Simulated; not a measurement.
# HoRb2Cl6, PBE: a self-consistent calculation at fixed positions

Program: an electronic-structure code (development build), plane waves with its own PAW datasets. The cell is a known structure type with other elements put in, then strained and with its atoms displaced. It was generated, and needn't be a real material.

## Input

Lengths are in Å, energies in eV and positions fractional. Keys for the starting density, mixing and convergence are left out.

```yaml
crystal:
  lattice:
    - [-0.127536, 5.064283, 4.784829]
    - [4.97715, -0.071294, 4.728587]
    - [5.016524, 5.047415, -0.110668]
  atoms:
    - { symbol: Ho, position: [0.005365, 0.987558, 0.011696] }
    - { symbol: Rb, position: [0.295367, 0.197169, 0.282254] }
    - { symbol: Rb, position: [0.745717, 0.757902, 0.803309] }
    - { symbol: Cl, position: [0.779355, 0.260077, 0.19217] }
    - { symbol: Cl, position: [0.226847, 0.789862, 0.233882] }
    - { symbol: Cl, position: [0.253564, 0.766398, 0.779728] }
    - { symbol: Cl, position: [0.761287, 0.20021, 0.79659] }
    - { symbol: Cl, position: [0.289443, 0.232139, 0.721035] }
    - { symbol: Cl, position: [0.713793, 0.814808, 0.283591] }
kpoints:
  mp_grid: { grid: [3, 3, 3], shift: [0.0, 0.0, 0.5] }
magnetization:
  spin_polarized: false
scf:
  occupations: { method: fermi_dirac }
  lower_state_search: "off"
hamiltonian:
  pseudopotentials: { kind: paw }
  xc: pbe
basis:
  ecutwfc: 420
```

## Result

- Free energy: -24341.8050 eV per cell, -2704.6450 eV per atom (its zero depends on the PAW datasets)
- Energy extrapolated to zero smearing: -24341.4847 eV per cell
- Valence electrons: 81
- k-points at the start of the run: 14
- Spin: not polarised

Electrons near each atom are the smooth valence density's integral over a sphere (radii in Å: Ho 1.40, Rb 1.40, Cl 1.28). The spheres may overlap, only waves up to 11 Å⁻¹ are summed, and the values aren't ionic charges.

| Atom | Electrons |
|---|---|
| Ho 1 | 19.72 |
| Rb 2 | 7.47 |
| Rb 3 | 7.46 |
| Cl 4 | 6.31 |
| Cl 5 | 6.34 |
| Cl 6 | 6.31 |
| Cl 7 | 6.29 |
| Cl 8 | 6.21 |
| Cl 9 | 6.33 |

Long-wave Fourier components of the smooth valence density, as its integral over the cell times exp(-iG·r), in electrons:

| h k l | d, Å | Re | Im |
|---|---|---|---|
| 1 0 0 | 5.830 | 15.4 | -0.38 |
| 0 0 1 | 5.809 | 22.1 | -1.44 |
| 0 1 0 | 5.740 | 27.1 | 1.35 |
| 1 1 1 | 5.634 | 21.8 | -0.87 |
| 1 0 1 | 5.091 | 16.9 | 3.38 |
| 0 1 1 | 5.058 | 15.3 | -0.69 |
| 1 1 0 | 4.810 | 15.0 | 1.05 |
| 1 -1 0 | 3.620 | 15.1 | -3.09 |
| 1 1 2 | 3.557 | 15.3 | -6.89 |
| 1 0 -1 | 3.546 | 17.4 | 4.61 |
| 0 1 -1 | 3.516 | 16.0 | 4.99 |
| 2 1 1 | 3.476 | 15.4 | -4.86 |
| 1 2 1 | 3.428 | 17.0 | 3.50 |
| 1 -1 -1 | 3.079 | 11.3 | -0.74 |

This state isn't known to be the ground state.
